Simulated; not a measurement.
# Fe2O6Bi2, r2SCAN: a self-consistent calculation at fixed positions

Program: an electronic-structure code (development build), plane waves with its own PAW datasets. The cell matches entry 1531017 of the Crystallography Open Database, at 0.998 times its volume per atom.

## Input

Lengths are in Å, energies in eV and positions fractional. Keys for the starting density, mixing and convergence are left out.

```yaml
crystal:
  lattice:
    - [7.8992688, 0.0, 0.0]
    - [0.02757349, 3.94953446, 0.0]
    - [0.02757349, 0.0273836, 3.94944451]
  atoms:
    - { symbol: Fe, position: [0.25, 0.5, 0.5], spin: 4.0 }
    - { symbol: Fe, position: [0.75, 0.5, 0.5], spin: -4.0 }
    - { symbol: O, position: [0.0, 0.5, 0.5] }
    - { symbol: O, position: [0.5, 0.5, 0.5] }
    - { symbol: O, position: [0.25, 0.0, 0.5] }
    - { symbol: O, position: [0.75, 0.0, 0.5] }
    - { symbol: O, position: [0.25, 0.5, 0.0] }
    - { symbol: O, position: [0.75, 0.5, 0.0] }
    - { symbol: Bi, position: [0.0, 0.0, 0.0] }
    - { symbol: Bi, position: [0.5, 0.0, 0.0] }
kpoints:
  mp_grid: { grid: [3, 5, 5], shift: [0.5, 0.0, 0.0] }
magnetization:
  spin_polarized: true
scf:
  occupations: { method: fermi_dirac }
hamiltonian:
  pseudopotentials: { kind: paw }
  xc: r2scan
basis:
  ecutwfc: 500
```

## Result

- Free energy: -37201.9213 eV per cell, -3720.1921 eV per atom (its zero depends on the PAW datasets)
- Energy extrapolated to zero smearing: -37201.8878 eV per cell
- Valence electrons: 98
- k-points at the start of the run: 24
- Spin: collinear
- Total spin moment of the cell: about 0.0 μB

Electrons near each atom are the smooth valence density's integral over a sphere (radii in Å: Fe 1.40, O 0.95, Bi 1.40). The spheres may overlap, only waves up to 11 Å⁻¹ are summed, and the values aren't ionic charges. The spin moments are the program's own, from other spheres that don't overlap.

| Atom | Electrons | Spin moment, μB |
|---|---|---|
| Fe 1 | 16.14 | 3.76 |
| Fe 2 | 16.14 | -3.76 |
| O 3 | 5.68 | 0.00 |
| O 4 | 5.68 | 0.00 |
| O 5 | 5.68 | 0.16 |
| O 6 | 5.68 | -0.16 |
| O 7 | 5.68 | 0.16 |
| O 8 | 5.68 | -0.16 |
| Bi 9 | 12.31 | 0.00 |
| Bi 10 | 12.31 | 0.00 |

Long-wave Fourier components of the smooth valence density, as the integral over the cell of the density times exp(-iG·r), in electrons:

| h k l | d, Å | Re | Im |
|---|---|---|---|
| 2 0 0 | 3.949 | -16.1 | 0.00 |
| 0 0 1 | 3.949 | -16.1 | 0.00 |
| 0 1 0 | 3.949 | -16.1 | 0.00 |
| 0 1 1 | 2.802 | 27.3 | 0.00 |
| 2 0 1 | 2.802 | 27.3 | 0.00 |
| 2 1 0 | 2.802 | 27.3 | 0.00 |
| 2 -1 0 | 2.783 | 27.2 | 0.00 |
| 2 0 -1 | 2.783 | 27.2 | 0.00 |
| 0 1 -1 | 2.783 | 27.2 | 0.00 |
| 2 1 1 | 2.296 | 14.0 | 0.00 |
| 2 -1 -1 | 2.275 | 13.8 | 0.00 |
| 2 1 -1 | 2.275 | 13.8 | 0.00 |
| 2 -1 1 | 2.275 | 13.8 | 0.00 |
| 4 0 0 | 1.975 | 43.0 | 0.00 |

This state isn't known to be the ground state.
